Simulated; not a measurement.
# Ir6Zr2, r2SCAN: a self-consistent calculation at fixed positions

Program: an electronic-structure code (development build), plane waves with its own PAW datasets. The cell is a known structure type with other elements put in, at an estimated volume. It was generated, and needn't be a real material.

## Input

Lengths are in Å, energies in eV and positions fractional. Keys for the starting density, mixing and convergence are left out.

```yaml
crystal:
  lattice:
    - [5.68686388, 0.0, 0.0]
    - [-2.84343194, 4.92496989, 0.0]
    - [0.0, 0.0, 4.60969076]
  atoms:
    - { symbol: Ir, position: [0.829, 0.658, 0.25] }
    - { symbol: Ir, position: [0.171, 0.829, 0.75] }
    - { symbol: Ir, position: [0.342, 0.171, 0.25] }
    - { symbol: Ir, position: [0.171, 0.342, 0.75] }
    - { symbol: Ir, position: [0.829, 0.171, 0.25] }
    - { symbol: Ir, position: [0.658, 0.829, 0.75] }
    - { symbol: Zr, position: [0.3333, 0.6667, 0.25] }
    - { symbol: Zr, position: [0.6666, 0.3333, 0.75] }
kpoints:
  mp_grid: { grid: [4, 4, 4], shift: [0.0, 0.0, 0.5] }
magnetization:
  spin_polarized: false
scf:
  occupations: { method: fermi_dirac, width: 0.1176 }
  lower_state_search: "off"
hamiltonian:
  pseudopotentials: { kind: paw }
  xc: r2scan
basis:
  ecutwfc: 500
```

## Result

- Free energy: -80087.8403 eV per cell, -10010.9800 eV per atom (its zero depends on the PAW datasets)
- Energy extrapolated to zero smearing: -80087.7267 eV per cell
- Valence electrons: 126
- k-points at the start of the run: 14
- Spin: not polarised

Electrons near each atom are the smooth valence density's integral over a sphere (radii in Å: Ir 1.40, Zr 1.40). The spheres may overlap, only waves up to 11 Å⁻¹ are summed, and the values aren't ionic charges.

| Atom | Electrons |
|---|---|
| Ir 1 | 16.05 |
| Ir 2 | 16.05 |
| Ir 3 | 16.05 |
| Ir 4 | 16.05 |
| Ir 5 | 16.05 |
| Ir 6 | 16.05 |
| Zr 7 | 10.26 |
| Zr 8 | 10.26 |

Long-wave Fourier components of the smooth valence density, as the integral over the cell of the density times exp(-iG·r), in electrons:

| h k l | d, Å | Re | Im |
|---|---|---|---|
| 0 1 0 | 4.925 | 2.22 | 0.00 |
| 1 0 0 | 4.925 | 2.22 | 0.00 |
| 1 -1 0 | 4.925 | 2.22 | 0.00 |
| 0 1 1 | 3.365 | -8.77 | 0.00 |
| 0 1 -1 | 3.365 | 8.77 | 0.00 |
| 1 0 1 | 3.365 | 8.77 | 0.00 |
| 1 0 -1 | 3.365 | -8.77 | 0.00 |
| 1 -1 1 | 3.365 | -8.77 | 0.00 |
| 1 -1 -1 | 3.365 | 8.77 | 0.00 |
| 1 1 0 | 2.843 | -7.62 | 0.00 |
| 1 -2 0 | 2.843 | -7.62 | 0.00 |
| 2 -1 0 | 2.843 | -7.62 | 0.01 |
| 0 2 0 | 2.462 | -28.1 | 0.00 |
| 2 0 0 | 2.462 | -28.1 | 0.00 |

This state isn't known to be the ground state.
